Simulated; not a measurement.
# Os4Zn4As6, r2SCAN: a self-consistent calculation at fixed positions

Program: an electronic-structure code (development build), plane waves with its own PAW datasets. The cell is a known structure type with other elements put in, at an estimated volume. It was generated, and needn't be a real material.

## Input

Lengths are in Å, energies in eV and positions fractional. Keys for the starting density, mixing and convergence are left out.

```yaml
crystal:
  lattice:
    - [0.0, 3.957286, 0.0]
    - [7.502867, -1.978643, 0.0]
    - [-0.956472, 1.978643, -8.921294]
  atoms:
    - { symbol: Os, position: [0.26694, 0.86979, 0.33591] }
    - { symbol: Os, position: [0.73306, 0.13021, 0.66409] }
    - { symbol: Os, position: [0.39248, 0.73675, 0.95179] }
    - { symbol: Os, position: [0.60752, 0.26325, 0.04821] }
    - { symbol: Zn, position: [0.03802, 0.76172, 0.68568] }
    - { symbol: Zn, position: [0.96198, 0.23828, 0.31432] }
    - { symbol: Zn, position: [0.4113, 0.4737, 0.6511] }
    - { symbol: Zn, position: [0.5887, 0.5263, 0.3489] }
    - { symbol: As, position: [0.07517, 0.02567, 0.87533] }
    - { symbol: As, position: [0.92483, 0.97433, 0.12467] }
    - { symbol: As, position: [0.15194, 0.50662, 0.20274] }
    - { symbol: As, position: [0.84806, 0.49338, 0.79726] }
    - { symbol: As, position: [0.3892, 0.23654, 0.45814] }
    - { symbol: As, position: [0.6108, 0.76346, 0.54186] }
kpoints:
  mp_grid: { grid: [5, 3, 2], shift: [0.0, 0.0, 0.5] }
magnetization:
  spin_polarized: false
scf:
  occupations: { method: fermi_dirac }
  lower_state_search: "off"
hamiltonian:
  pseudopotentials: { kind: paw }
  xc: r2scan
basis:
  ecutwfc: 500
```

## Result

- Free energy: -88064.1717 eV per cell, -6290.2980 eV per atom (its zero depends on the PAW datasets)
- Energy extrapolated to zero smearing: -88063.9017 eV per cell
- Valence electrons: 202
- k-points at the start of the run: 15
- Spin: not polarised

Electrons near each atom are the smooth valence density's integral over a sphere (radii in Å: Os 1.40, Zn 1.40, As 1.40). The spheres may overlap, only waves up to 11 Å⁻¹ are summed, and the values aren't ionic charges.

| Atom | Electrons |
|---|---|
| Os 1 | 14.38 |
| Os 2 | 14.38 |
| Os 3 | 14.36 |
| Os 4 | 14.36 |
| Zn 5 | 11.58 |
| Zn 6 | 11.58 |
| Zn 7 | 11.60 |
| Zn 8 | 11.60 |
| As 9 | 14.07 |
| As 10 | 14.07 |
| As 11 | 14.20 |
| As 12 | 14.20 |
| As 13 | 14.33 |
| As 14 | 14.33 |

Long-wave Fourier components of the smooth valence density, as its integral over the cell times exp(-iG·r), in electrons:

| h k l | d, Å | Re | Im |
|---|---|---|---|
| 0 0 1 | 8.921 | -8.07 | 0.00 |
| 0 1 0 | 7.460 | -1.02 | 0.00 |
| 0 1 -1 | 6.049 | 19.1 | 0.00 |
| 0 1 1 | 5.444 | -2.06 | 0.00 |
| 0 0 2 | 4.461 | -10.7 | 0.00 |
| 0 1 -2 | 4.022 | 18.3 | 0.00 |
| 1 0 0 | 3.761 | -1.33 | 0.00 |
| 1 -1 1 | 3.761 | -1.33 | 0.00 |
| 0 2 0 | 3.730 | -2.25 | 0.00 |
| 1 0 1 | 3.719 | 5.26 | 0.00 |
| 1 -1 0 | 3.719 | 5.26 | 0.00 |
| 0 1 2 | 3.660 | 16.5 | 0.00 |
| 0 2 -1 | 3.580 | 6.22 | 0.00 |
| 0 2 1 | 3.318 | 33.1 | 0.00 |

This state isn't known to be the ground state.
